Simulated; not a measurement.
# GeLaAu, PBE: a self-consistent calculation at fixed positions

Program: an electronic-structure code (development build), plane waves with its own PAW datasets. The cell is a known structure type with other elements put in, then strained and with its atoms displaced. It was generated, and needn't be a real material.

## Input

Lengths are in Å, energies in eV and positions fractional. Keys for the starting density, mixing and convergence are left out.

```yaml
crystal:
  lattice:
    - [0.039196, 3.354843, 3.337233]
    - [3.400236, -0.000481, 3.37691]
    - [3.390483, 3.384767, 0.009272]
  atoms:
    - { symbol: Ge, position: [0.978341, 0.011343, 0.039003] }
    - { symbol: La, position: [0.480797, 0.56549, 0.540228] }
    - { symbol: Au, position: [0.214199, 0.232058, 0.287683] }
kpoints:
  mp_grid: { grid: [5, 5, 5], shift: [0.0, 0.0, 0.0] }
magnetization:
  spin_polarized: false
scf:
  occupations: { method: fermi_dirac }
  lower_state_search: "off"
hamiltonian:
  pseudopotentials: { kind: paw }
  xc: pbe
basis:
  ecutwfc: 420
```

## Result

- Free energy: -23696.0108 eV per cell, -7898.6703 eV per atom (its zero depends on the PAW datasets)
- Energy extrapolated to zero smearing: -23696.0058 eV per cell
- Valence electrons: 44
- k-points at the start of the run: 63
- Spin: not polarised

Electrons near each atom are the smooth valence density's integral over a sphere (radii in Å: Ge 1.40, La 1.40, Au 1.40). The spheres may overlap, only waves up to 11 Å⁻¹ are summed, and the values aren't ionic charges.

| Atom | Electrons |
|---|---|
| Ge 1 | 12.84 |
| La 2 | 8.36 |
| Au 3 | 18.04 |

Long-wave Fourier components of the smooth valence density, as the integral over the cell of the density times exp(-iG·r), in electrons:

| h k l | d, Å | Re | Im |
|---|---|---|---|
| 0 1 0 | 3.906 | 7.32 | -12.5 |
| 1 1 1 | 3.905 | 4.45 | 15.1 |
| 0 0 1 | 3.891 | 1.78 | -15.0 |
| 1 0 0 | 3.845 | 8.34 | -12.9 |
| 0 1 1 | 3.375 | 0.83 | -4.58 |
| 1 0 1 | 3.370 | 2.16 | -1.60 |
| 1 1 0 | 3.352 | 2.75 | -4.94 |
| 1 2 1 | 2.396 | 18.4 | -2.11 |
| 1 1 2 | 2.395 | 18.4 | -6.46 |
| 0 1 -1 | 2.388 | 19.1 | 4.19 |
| 1 -1 0 | 2.374 | 19.1 | 3.91 |
| 2 1 1 | 2.366 | 19.0 | 1.55 |
| 1 0 -1 | 2.361 | 17.9 | 7.94 |
| 1 2 2 | 2.045 | 5.86 | -9.25 |

This state isn't known to be the ground state.
